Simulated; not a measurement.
# Bi4Si2O8, r2SCAN: a self-consistent calculation at fixed positions

Program: an electronic-structure code (development build), plane waves with its own PAW datasets. The cell is a known structure type with other elements put in, at an estimated volume. It was generated, and needn't be a real material.

## Input

Lengths are in Å, energies in eV and positions fractional. Keys for the starting density, mixing and convergence are left out.

```yaml
crystal:
  lattice:
    - [-3.340695, 0.0, 5.620359]
    - [3.340695, 0.0, 5.620359]
    - [3.340695, 6.543707, 0.0]
  atoms:
    - { symbol: Bi, position: [0.4816, 0.4816, 0.25] }
    - { symbol: Bi, position: [0.7684, 0.7684, 0.25] }
    - { symbol: Bi, position: [0.5184, 0.5184, 0.75] }
    - { symbol: Bi, position: [0.2316, 0.2316, 0.75] }
    - { symbol: Si, position: [0.125, 0.125, 0.25] }
    - { symbol: Si, position: [0.875, 0.875, 0.75] }
    - { symbol: O, position: [0.3229, 0.1401, 0.0976] }
    - { symbol: O, position: [0.1401, 0.3229, 0.4024] }
    - { symbol: O, position: [0.2623, 0.7747, 0.4024] }
    - { symbol: O, position: [0.7747, 0.2623, 0.0976] }
    - { symbol: O, position: [0.6771, 0.8599, 0.9024] }
    - { symbol: O, position: [0.8599, 0.6771, 0.5976] }
    - { symbol: O, position: [0.7377, 0.2253, 0.5976] }
    - { symbol: O, position: [0.2253, 0.7377, 0.9024] }
kpoints:
  mp_grid: { grid: [4, 4, 3], shift: [0.0, 0.0, 0.0] }
magnetization:
  spin_polarized: false
scf:
  occupations: { method: gaussian, width: 0.1621 }
  lower_state_search: "off"
hamiltonian:
  pseudopotentials: { kind: paw }
  xc: r2scan
total_charge: 1
basis:
  ecutwfc: 500
```

## Result

- Free energy: -55476.4718 eV per cell, -3962.6051 eV per atom (its zero depends on the PAW datasets)
- Energy extrapolated to zero smearing: -55476.4479 eV per cell
- Valence electrons: 115
- k-points at the start of the run: 17
- Spin: not polarised

Electrons near each atom are the smooth valence density's integral over a sphere (radii in Å: Bi 1.40, Si 1.40, O 0.95). The spheres may overlap, only waves up to 11 Å⁻¹ are summed, and the values aren't ionic charges.

| Atom | Electrons |
|---|---|
| Bi 1 | 12.53 |
| Bi 2 | 12.53 |
| Bi 3 | 12.53 |
| Bi 4 | 12.53 |
| Si 5 | 3.68 |
| Si 6 | 3.68 |
| O 7 | 5.61 |
| O 8 | 5.61 |
| O 9 | 5.61 |
| O 10 | 5.61 |
| O 11 | 5.61 |
| O 12 | 5.61 |
| O 13 | 5.61 |
| O 14 | 5.61 |

Long-wave Fourier components of the smooth valence density, as its integral over the cell times exp(-iG·r), in electrons:

| h k l | d, Å | Re | Im |
|---|---|---|---|
| 0 1 0 | 5.259 | -14.2 | 0.00 |
| 0 1 1 | 5.259 | 14.2 | 0.00 |
| 1 0 0 | 5.259 | -14.2 | 0.00 |
| 1 0 -1 | 5.259 | -14.2 | 0.00 |
| 1 1 1 | 4.264 | 0.32 | 0.00 |
| 1 1 -1 | 4.264 | -0.32 | 0.00 |
| 0 1 2 | 3.474 | -2.08 | 0.00 |
| 0 1 -1 | 3.474 | 2.08 | 0.00 |
| 1 0 1 | 3.474 | -2.08 | 0.00 |
| 1 0 -2 | 3.474 | -2.08 | 0.00 |
| 0 0 2 | 3.272 | -23.7 | 0.00 |
| 1 2 0 | 3.171 | -26.9 | 0.00 |
| 1 2 1 | 3.171 | -26.9 | 0.00 |
| 2 1 0 | 3.171 | -26.9 | 0.00 |

This state isn't known to be the ground state.
